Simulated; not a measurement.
# O4Ir2K2Sr4, r2SCAN: a self-consistent calculation at fixed positions

Program: an electronic-structure code (development build), plane waves with its own PAW datasets. The cell is a known structure type with other elements put in, at an estimated volume. It was generated, and needn't be a real material.

## Input

Lengths are in Å, energies in eV and positions fractional. Keys for the starting density, mixing and convergence are left out.

```yaml
crystal:
  lattice:
    - [10.72342634, 0.0, 0.0]
    - [0.0, 5.72139154, 0.0]
    - [0.0, 0.0, 4.18230391]
  atoms:
    - { symbol: O, position: [0.1442, 0.753, 0.0] }
    - { symbol: O, position: [0.8558, 0.247, 0.0] }
    - { symbol: O, position: [0.6442, 0.747, 0.5] }
    - { symbol: O, position: [0.3558, 0.253, 0.5] }
    - { symbol: Ir, position: [0.0, 0.0, 0.0] }
    - { symbol: Ir, position: [0.5, 0.5, 0.5] }
    - { symbol: K, position: [0.0, 0.5, 0.5] }
    - { symbol: K, position: [0.5, 0.0, 0.0] }
    - { symbol: Sr, position: [0.2648, 0.3996, 0.0] }
    - { symbol: Sr, position: [0.7352, 0.6004, 0.0] }
    - { symbol: Sr, position: [0.7648, 0.1004, 0.5] }
    - { symbol: Sr, position: [0.2352, 0.8996, 0.5] }
kpoints:
  mp_grid: { grid: [2, 3, 4], shift: [0.0, 0.0, 0.0] }
magnetization:
  spin_polarized: false
scf:
  occupations: { method: fermi_dirac }
  lower_state_search: "off"
hamiltonian:
  pseudopotentials: { kind: paw }
  xc: r2scan
basis:
  ecutwfc: 500
```

## Result

- Free energy: -43482.6929 eV per cell, -3623.5577 eV per atom (its zero depends on the PAW datasets)
- Energy extrapolated to zero smearing: -43482.6419 eV per cell
- Valence electrons: 116
- k-points at the start of the run: 12
- Spin: not polarised

Electrons near each atom are the smooth valence density's integral over a sphere (radii in Å: O 0.95, Ir 1.40, K 1.40, Sr 1.40). The spheres may overlap, only waves up to 11 Å⁻¹ are summed, and the values aren't ionic charges.

| Atom | Electrons |
|---|---|
| O 1 | 5.67 |
| O 2 | 5.67 |
| O 3 | 5.67 |
| O 4 | 5.67 |
| Ir 5 | 15.93 |
| Ir 6 | 15.93 |
| K 7 | 7.87 |
| K 8 | 7.87 |
| Sr 9 | 8.16 |
| Sr 10 | 8.16 |
| Sr 11 | 8.16 |
| Sr 12 | 8.16 |

Long-wave Fourier components of the smooth valence density, as its integral over the cell times exp(-iG·r), in electrons:

| h k l | d, Å | Re | Im |
|---|---|---|---|
| 2 0 0 | 5.362 | 8.79 | 0.00 |
| 1 1 0 | 5.048 | 16.8 | 0.00 |
| 1 -1 0 | 5.048 | 16.8 | 0.00 |
| 2 1 0 | 3.912 | 22.7 | 0.00 |
| 2 -1 0 | 3.912 | -22.7 | 0.00 |
| 1 0 1 | 3.896 | 23.0 | 0.00 |
| 1 0 -1 | 3.896 | 23.0 | 0.00 |
| 0 1 1 | 3.376 | 16.1 | 0.00 |
| 0 1 -1 | 3.376 | 16.1 | 0.00 |
| 1 1 1 | 3.220 | 3.11 | 0.00 |
| 1 1 -1 | 3.220 | 3.11 | 0.00 |
| 1 -1 1 | 3.220 | -3.11 | 0.00 |
| 1 -1 -1 | 3.220 | -3.11 | 0.00 |
| 3 1 0 | 3.031 | 5.60 | 0.00 |

This state isn't known to be the ground state.
